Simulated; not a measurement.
# Cu4Sb6Hf2, r2SCAN: a self-consistent calculation at fixed positions

Program: an electronic-structure code (development build), plane waves with its own PAW datasets. The cell is a known structure type with other elements put in, at an estimated volume. It was generated, and needn't be a real material.

## Input

Lengths are in Å, energies in eV and positions fractional. Keys for the starting density, mixing and convergence are left out.

```yaml
crystal:
  lattice:
    - [0.0, 3.956848, 0.0]
    - [9.852103, -1.978424, 0.0]
    - [0.877856, 0.0, -6.988151]
  atoms:
    - { symbol: Cu, position: [0.95292, 0.90584, 0.15249] }
    - { symbol: Cu, position: [0.04708, 0.09416, 0.84751] }
    - { symbol: Sb, position: [0.41779, 0.83558, 0.36739] }
    - { symbol: Sb, position: [0.58221, 0.16442, 0.63261] }
    - { symbol: Sb, position: [0.24833, 0.49666, 0.78522] }
    - { symbol: Sb, position: [0.75167, 0.50334, 0.21478] }
    - { symbol: Cu, position: [0.28786, 0.57572, 0.42929] }
    - { symbol: Cu, position: [0.71214, 0.42428, 0.57071] }
    - { symbol: Sb, position: [0.91672, 0.83344, 0.82037] }
    - { symbol: Sb, position: [0.08328, 0.16656, 0.17963] }
    - { symbol: Hf, position: [0.35375, 0.7075, 0.05456] }
    - { symbol: Hf, position: [0.64625, 0.2925, 0.94544] }
kpoints:
  mp_grid: { grid: [5, 2, 3], shift: [0.0, 0.0, 0.0] }
magnetization:
  spin_polarized: false
scf:
  occupations: { method: fermi_dirac }
  lower_state_search: "off"
hamiltonian:
  pseudopotentials: { kind: paw }
  xc: r2scan
basis:
  ecutwfc: 500
```

## Result

- Free energy: -96985.7610 eV per cell, -8082.1468 eV per atom (its zero depends on the PAW datasets)
- Energy extrapolated to zero smearing: -96985.6408 eV per cell
- Valence electrons: 218
- k-points at the start of the run: 16
- Spin: not polarised

Electrons near each atom are the smooth valence density's integral over a sphere (radii in Å: Cu 1.40, Sb 1.40, Hf 1.40). The spheres may overlap, only waves up to 11 Å⁻¹ are summed, and the values aren't ionic charges.

| Atom | Electrons |
|---|---|
| Cu 1 | 18.80 |
| Cu 2 | 18.80 |
| Sb 3 | 13.24 |
| Sb 4 | 13.24 |
| Sb 5 | 13.30 |
| Sb 6 | 13.30 |
| Cu 7 | 18.78 |
| Cu 8 | 18.78 |
| Sb 9 | 13.27 |
| Sb 10 | 13.27 |
| Hf 11 | 24.08 |
| Hf 12 | 24.08 |

Long-wave Fourier components of the smooth valence density, as its integral over the cell times exp(-iG·r), in electrons:

| h k l | d, Å | Re | Im |
|---|---|---|---|
| 0 1 0 | 9.775 | -14.9 | 0.00 |
| 0 0 1 | 6.988 | 32.3 | 0.00 |
| 0 1 1 | 6.053 | 59.5 | 0.00 |
| 0 1 -1 | 5.377 | -9.50 | 0.00 |
| 0 2 0 | 4.888 | -4.50 | 0.00 |
| 0 2 1 | 4.263 | -34.3 | 0.00 |
| 1 0 0 | 3.878 | -1.08 | 0.00 |
| 1 -1 0 | 3.878 | -1.07 | 0.00 |
| 0 2 -1 | 3.789 | -37.6 | 0.00 |
| 0 0 2 | 3.494 | 5.80 | 0.00 |
| 0 1 2 | 3.428 | -24.5 | 0.00 |
| 1 0 1 | 3.427 | 8.34 | 0.00 |
| 1 -1 -1 | 3.427 | 8.35 | 0.00 |
| 1 1 0 | 3.382 | 73.0 | 0.00 |

This state isn't known to be the ground state.
